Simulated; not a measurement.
# Sn2Ge4Pr4, PBE: a self-consistent calculation at fixed positions

Program: an electronic-structure code (development build), plane waves with its own PAW datasets. The cell is a known structure type with other elements put in, then strained and with its atoms displaced. It was generated, and needn't be a real material.

## Input

Lengths are in Å, energies in eV and positions fractional. Keys for the starting density, mixing and convergence are left out.

```yaml
crystal:
  lattice:
    - [0.099832, 5.91663, 0.060253]
    - [5.241124, -2.869385, -0.131912]
    - [2.215069, -0.044954, -7.838451]
  atoms:
    - { symbol: Sn, position: [0.136689, 0.997429, 0.269513] }
    - { symbol: Sn, position: [0.858395, 0.032988, 0.742325] }
    - { symbol: Ge, position: [0.249416, 0.276946, 0.506702] }
    - { symbol: Ge, position: [0.02035, 0.75202, 0.013159] }
    - { symbol: Ge, position: [0.743684, 0.719281, 0.515649] }
    - { symbol: Ge, position: [0.023608, 0.309307, 0.978934] }
    - { symbol: Pr, position: [0.486256, 0.700973, 0.158636] }
    - { symbol: Pr, position: [0.757773, 0.236581, 0.376007] }
    - { symbol: Pr, position: [0.522339, 0.309005, 0.839057] }
    - { symbol: Pr, position: [0.235373, 0.721128, 0.649147] }
kpoints:
  mp_grid: { grid: [4, 4, 3], shift: [0.5, 0.0, 0.5] }
magnetization:
  spin_polarized: false
scf:
  occupations: { method: fermi_dirac }
  lower_state_search: "off"
hamiltonian:
  pseudopotentials: { kind: paw }
  xc: pbe
basis:
  ecutwfc: 420
```

## Result

- Free energy: -56969.9421 eV per cell, -5696.9942 eV per atom (its zero depends on the PAW datasets)
- Energy extrapolated to zero smearing: -56969.0293 eV per cell
- Valence electrons: 136
- k-points at the start of the run: 24
- Spin: not polarised

Electrons near each atom are the smooth valence density's integral over a sphere (radii in Å: Sn 1.40, Ge 1.40, Pr 1.40). The spheres may overlap, only waves up to 11 Å⁻¹ are summed, and the values aren't ionic charges.

| Atom | Electrons |
|---|---|
| Sn 1 | 12.35 |
| Sn 2 | 12.39 |
| Ge 3 | 13.11 |
| Ge 4 | 12.96 |
| Ge 5 | 13.10 |
| Ge 6 | 12.98 |
| Pr 7 | 10.42 |
| Pr 8 | 10.46 |
| Pr 9 | 10.46 |
| Pr 10 | 10.50 |

Long-wave Fourier components of the smooth valence density, as its integral over the cell times exp(-iG·r), in electrons:

| h k l | d, Å | Re | Im |
|---|---|---|---|
| 0 0 1 | 7.793 | -4.86 | 3.85 |
| 1 0 0 | 5.193 | 20.7 | -2.61 |
| 0 1 0 | 5.061 | 6.53 | -1.30 |
| 1 -1 0 | 5.023 | 17.6 | 3.48 |
| 0 1 1 | 4.953 | 0.56 | -1.03 |
| 1 0 1 | 4.608 | 6.67 | -2.76 |
| 1 -1 -1 | 4.574 | -9.04 | 0.26 |
| 1 0 -1 | 4.083 | 17.9 | -3.79 |
| 1 -1 1 | 3.940 | -20.6 | -2.30 |
| 0 0 2 | 3.897 | 15.4 | -0.32 |
| 0 1 -1 | 3.773 | -8.34 | 4.99 |
| 0 1 2 | 3.642 | 7.72 | 2.90 |
| 1 -1 -2 | 3.354 | -1.20 | 1.10 |
| 1 0 2 | 3.332 | 3.44 | 0.40 |

This state isn't known to be the ground state.
